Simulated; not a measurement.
# Ag2Be4, revPBE: a self-consistent calculation at fixed positions

Program: an electronic-structure code (development build), plane waves with its own PAW datasets. The cell is strained, with displaced atoms. It was generated, and needn't be a real material.

## Input

Lengths are in Å, energies in eV and positions fractional. Keys for the starting density, mixing and convergence are left out.

```yaml
crystal:
  lattice:
    - [0.019158, 3.161045, 3.26731]
    - [3.092244, 0.05919, 3.227279]
    - [3.173958, 3.202728, -0.022525]
  atoms:
    - { symbol: Ag, position: [0.06121, 0.928878, 0.020801] }
    - { symbol: Ag, position: [0.22866, 0.226607, 0.275723] }
    - { symbol: Be, position: [0.60053, 0.680999, 0.589787] }
    - { symbol: Be, position: [0.165086, 0.596489, 0.61543] }
    - { symbol: Be, position: [0.681989, 0.591155, 0.084881] }
    - { symbol: Be, position: [0.587687, 0.173959, 0.527829] }
kpoints:
  mp_grid: { grid: [5, 5, 5], shift: [0.0, 0.0, 0.0] }
magnetization:
  spin_polarized: false
scf:
  occupations: { method: tetrahedron }
  lower_state_search: "off"
hamiltonian:
  pseudopotentials: { kind: paw }
  xc: revpbe
basis:
  ecutwfc: 420
```

## Result

- Free energy: -15564.4783 eV per cell, -2594.0797 eV per atom (its zero depends on the PAW datasets)
- Valence electrons: 46
- k-points at the start of the run: 63
- Spin: not polarised

Electrons near each atom are the smooth valence density's integral over a sphere (radii in Å: Ag 1.40, Be 1.31). The spheres may overlap, only waves up to 11 Å⁻¹ are summed, and the values aren't ionic charges.

| Atom | Electrons |
|---|---|
| Ag 1 | 18.42 |
| Ag 2 | 18.45 |
| Be 3 | 2.28 |
| Be 4 | 2.25 |
| Be 5 | 2.18 |
| Be 6 | 2.39 |

Long-wave Fourier components of the smooth valence density, as its integral over the cell times exp(-iG·r), in electrons:

| h k l | d, Å | Re | Im |
|---|---|---|---|
| 0 0 1 | 3.725 | 10.3 | -15.3 |
| 1 1 1 | 3.690 | 11.8 | 11.6 |
| 1 0 0 | 3.657 | 13.6 | -18.4 |
| 0 1 0 | 3.597 | 13.4 | -6.88 |
| 1 1 0 | 3.258 | 0.37 | -2.82 |
| 1 0 1 | 3.151 | -0.63 | -5.79 |
| 0 1 1 | 3.122 | -1.09 | 4.15 |
| 1 0 -1 | 2.277 | 18.9 | 0.49 |
| 2 1 1 | 2.272 | 18.2 | -1.70 |
| 0 1 -1 | 2.258 | 17.4 | 8.30 |
| 1 1 2 | 2.254 | 19.0 | -2.22 |
| 1 2 1 | 2.232 | 18.2 | 6.21 |
| 1 -1 0 | 2.183 | 15.6 | -7.01 |
| 1 1 -1 | 1.964 | 11.4 | -5.75 |

This state isn't known to be the ground state.
